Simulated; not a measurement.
# TbRu2Si2, a composed functional: a self-consistent calculation at fixed positions

Program: an electronic-structure code (development build), plane waves with its own PAW datasets. The cell is a known structure type with other elements put in, at an estimated volume. It was generated, and needn't be a real material.

## Input

Lengths are in Å, energies in eV and positions fractional. Keys for the starting density, mixing and convergence are left out.

```yaml
crystal:
  lattice:
    - [0.0, 4.172658, 0.0]
    - [4.172658, 0.0, 0.0]
    - [2.086329, 2.086329, -4.788009]
  atoms:
    - { symbol: Tb, position: [0.0, 0.0, 0.0] }
    - { symbol: Ru, position: [0.75, 0.25, 0.5] }
    - { symbol: Ru, position: [0.25, 0.75, 0.5] }
    - { symbol: Si, position: [0.375, 0.375, 0.25] }
    - { symbol: Si, position: [0.625, 0.625, 0.75] }
kpoints:
  mp_grid: { grid: [5, 5, 4], shift: [0.5, 0.5, 0.0] }
magnetization:
  spin_polarized: false
scf:
  occupations: { method: gaussian, width: 0.026 }
  lower_state_search: "off"
hamiltonian:
  pseudopotentials: { kind: paw }
  xc: { exchange: rpbe, correlation: vwn5 }
basis:
  ecutwfc: 420
```

## Result

- Free energy: -23206.4300 eV per cell, -4641.2860 eV per atom (its zero depends on the PAW datasets)
- Energy extrapolated to zero smearing: -23206.4271 eV per cell
- Valence electrons: 59
- k-points at the start of the run: 33
- Spin: not polarised

Electrons near each atom are the smooth valence density's integral over a sphere (radii in Å: Tb 1.40, Ru 1.40, Si 1.40). The spheres may overlap, only waves up to 11 Å⁻¹ are summed, and the values aren't ionic charges.

| Atom | Electrons |
|---|---|
| Tb 1 | 16.88 |
| Ru 2 | 15.46 |
| Ru 3 | 15.46 |
| Si 4 | 3.97 |
| Si 5 | 3.97 |

Long-wave Fourier components of the smooth valence density, as its integral over the cell times exp(-iG·r), in electrons:

| h k l | d, Å | Re | Im |
|---|---|---|---|
| 0 0 1 | 4.788 | -11.0 | 0.00 |
| 0 1 0 | 3.825 | 11.0 | 0.00 |
| 0 1 1 | 3.825 | 11.0 | 0.00 |
| 1 0 0 | 3.825 | 11.0 | 0.00 |
| 1 0 1 | 3.825 | 11.0 | 0.00 |
| 1 1 1 | 2.950 | -5.52 | 0.00 |
| 1 -1 0 | 2.950 | -5.51 | 0.00 |
| 0 1 2 | 2.535 | 11.0 | 0.00 |
| 0 1 -1 | 2.535 | 11.0 | 0.00 |
| 1 0 2 | 2.535 | 11.0 | 0.00 |
| 1 0 -1 | 2.535 | 11.0 | 0.00 |
| 1 1 0 | 2.512 | 26.1 | 0.00 |
| 1 1 2 | 2.512 | 26.1 | 0.00 |
| 1 -1 1 | 2.512 | 26.1 | 0.00 |

This state isn't known to be the ground state.
